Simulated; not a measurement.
# Si4Ho2Cr4, PBE: a self-consistent calculation at fixed positions

Program: an electronic-structure code (development build), plane waves with its own PAW datasets. The cell is disordered. It was generated, and needn't be a real material.

## Input

Lengths are in Å, energies in eV and positions fractional. Keys for the starting density, mixing and convergence are left out.

```yaml
crystal:
  lattice:
    - [6.440999, 0.362627, 0.434627]
    - [0.560981, 5.319941, 0.229056]
    - [0.653949, 1.285155, 5.029473]
  atoms:
    - { symbol: Si, position: [0.838667, 0.849319, 0.296428] }
    - { symbol: Si, position: [0.059502, 0.134576, 0.20522] }
    - { symbol: Si, position: [0.222978, 0.719555, 0.532473] }
    - { symbol: Si, position: [0.935829, 0.530003, 0.631578] }
    - { symbol: Ho, position: [0.459814, 0.092785, 0.410672] }
    - { symbol: Ho, position: [0.91579, 0.019761, 0.757377] }
    - { symbol: Cr, position: [0.605071, 0.661031, 0.874738] }
    - { symbol: Cr, position: [0.16769, 0.53559, 0.208191] }
    - { symbol: Cr, position: [0.766754, 0.43672, 0.307311] }
    - { symbol: Cr, position: [0.314375, 0.317958, 0.83933] }
kpoints:
  mp_grid: { grid: [3, 4, 4], shift: [0.5, 0.0, 0.5] }
magnetization:
  spin_polarized: false
scf:
  occupations: { method: fermi_dirac }
  lower_state_search: "off"
hamiltonian:
  pseudopotentials: { kind: paw }
  xc: pbe
basis:
  ecutwfc: 420
```

## Result

- Free energy: -38681.7744 eV per cell, -3868.1774 eV per atom (its zero depends on the PAW datasets)
- Energy extrapolated to zero smearing: -38681.0738 eV per cell
- Valence electrons: 114
- k-points at the start of the run: 24
- Spin: not polarised

Electrons near each atom are the smooth valence density's integral over a sphere (radii in Å: Si 1.40, Ho 1.40, Cr 1.40). The spheres may overlap, only waves up to 11 Å⁻¹ are summed, and the values aren't ionic charges.

| Atom | Electrons |
|---|---|
| Si 1 | 4.12 |
| Si 2 | 3.99 |
| Si 3 | 3.96 |
| Si 4 | 4.17 |
| Ho 5 | 19.24 |
| Ho 6 | 19.29 |
| Cr 7 | 13.13 |
| Cr 8 | 13.66 |
| Cr 9 | 13.59 |
| Cr 10 | 13.42 |

Long-wave Fourier components of the smooth valence density, as its integral over the cell times exp(-iG·r), in electrons:

| h k l | d, Å | Re | Im |
|---|---|---|---|
| 1 0 0 | 6.293 | -1.55 | 2.15 |
| 0 1 0 | 5.080 | -1.76 | -11.4 |
| 0 0 1 | 4.926 | -4.58 | 1.51 |
| 1 0 1 | 4.230 | 0.23 | 2.14 |
| 1 1 0 | 4.183 | -9.35 | 9.14 |
| 0 1 1 | 4.152 | -17.9 | 24.6 |
| 1 1 1 | 3.897 | 4.38 | 12.3 |
| 1 -1 0 | 3.757 | 10.4 | 0.31 |
| 1 0 -1 | 3.603 | 9.37 | -6.90 |
| 1 -1 -1 | 3.151 | 38.4 | -21.1 |
| 2 0 0 | 3.147 | 0.38 | 11.2 |
| 0 1 -1 | 3.133 | -10.7 | -8.28 |
| 2 0 1 | 2.874 | -21.9 | -1.50 |
| 1 -1 1 | 2.846 | 4.67 | 52.0 |

This state isn't known to be the ground state.
